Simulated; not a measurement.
# Sb2Mn2, PBE with spin-orbit coupling: a self-consistent calculation at fixed positions

Program: an electronic-structure code (development build), plane waves with its own PAW datasets. The cell is strained, with displaced atoms. It was generated, and needn't be a real material.

## Input

Lengths are in Å, energies in eV and positions fractional. Keys for the starting density, mixing and convergence are left out.

```yaml
crystal:
  lattice:
    - [1.968877, 3.446248, -0.051834]
    - [-2.204068, 3.582036, -0.130815]
    - [0.111091, -0.148325, 5.844376]
  atoms:
    - { symbol: Sb, position: [0.30328, 0.280677, 0.229443] }
    - { symbol: Sb, position: [0.765706, 0.576726, 0.741194] }
    - { symbol: Mn, position: [0.94662, 0.057791, 0.007492], spin: 4.5, spin_axis: [-0.32097, -0.88766, 0.3302] }
    - { symbol: Mn, position: [0.956973, 0.999776, 0.451406], spin: 4.5, spin_axis: [-0.32097, -0.88766, 0.3302] }
kpoints:
  mp_grid: { grid: [5, 5, 3], shift: [0.5, 0.5, 0.0] }
magnetization:
  noncollinear: true
  spin_orbit: true
scf:
  occupations: { method: fermi_dirac }
hamiltonian:
  pseudopotentials: { kind: paw_fr }
  xc: pbe
basis:
  ecutwfc: 420
```

## Result

- Free energy: -20770.5901 eV per cell, -5192.6475 eV per atom (its zero depends on the PAW datasets)
- Energy extrapolated to zero smearing: -20770.5485 eV per cell
- Valence electrons: 60
- k-points at the start of the run: 75
- Spin: spinor wavefunctions
- Total spin moment of the cell: about (5.4, 2.8, -0.1) μB

Electrons near each atom are the smooth valence density's integral over a sphere (radii in Å: Sb 1.40, Mn 1.40). The spheres may overlap, only waves up to 11 Å⁻¹ are summed, and the values aren't ionic charges. The spin moments are the program's own, under a smooth weight round each atom that overlaps its neighbours', so an atom can show some of a neighbour's spin and they needn't add up to the total.

| Atom | Electrons | Spin moment (x, y, z), μB |
|---|---|---|
| Sb 1 | 13.35 | -0.04, -0.02, 0.00 |
| Sb 2 | 13.14 | -0.08, -0.04, 0.00 |
| Mn 3 | 14.53 | 2.49, 1.32, -0.02 |
| Mn 4 | 14.32 | 2.69, 1.39, -0.03 |

Long-wave Fourier components of the smooth valence density, as its integral over the cell times exp(-iG·r), in electrons:

| h k l | d, Å | Re | Im |
|---|---|---|---|
| 0 0 1 | 5.836 | 1.56 | -4.60 |
| 0 1 0 | 3.686 | 11.3 | -9.53 |
| 1 1 0 | 3.505 | 8.12 | -0.65 |
| 1 0 0 | 3.483 | 19.2 | 7.26 |
| 0 1 -1 | 3.200 | 13.6 | 4.95 |
| 1 1 -1 | 3.073 | -12.8 | -1.22 |
| 0 1 1 | 3.039 | -13.0 | -15.0 |
| 1 0 1 | 2.997 | -16.2 | -0.54 |
| 1 0 -1 | 2.984 | 15.9 | -1.04 |
| 1 1 1 | 2.941 | 12.5 | -2.78 |
| 0 0 2 | 2.918 | 1.41 | 1.68 |
| 0 1 -2 | 2.354 | 24.4 | -4.91 |
| 1 1 -2 | 2.299 | 25.7 | -1.90 |
| 1 0 2 | 2.242 | 13.9 | 8.41 |

This state isn't known to be the ground state.
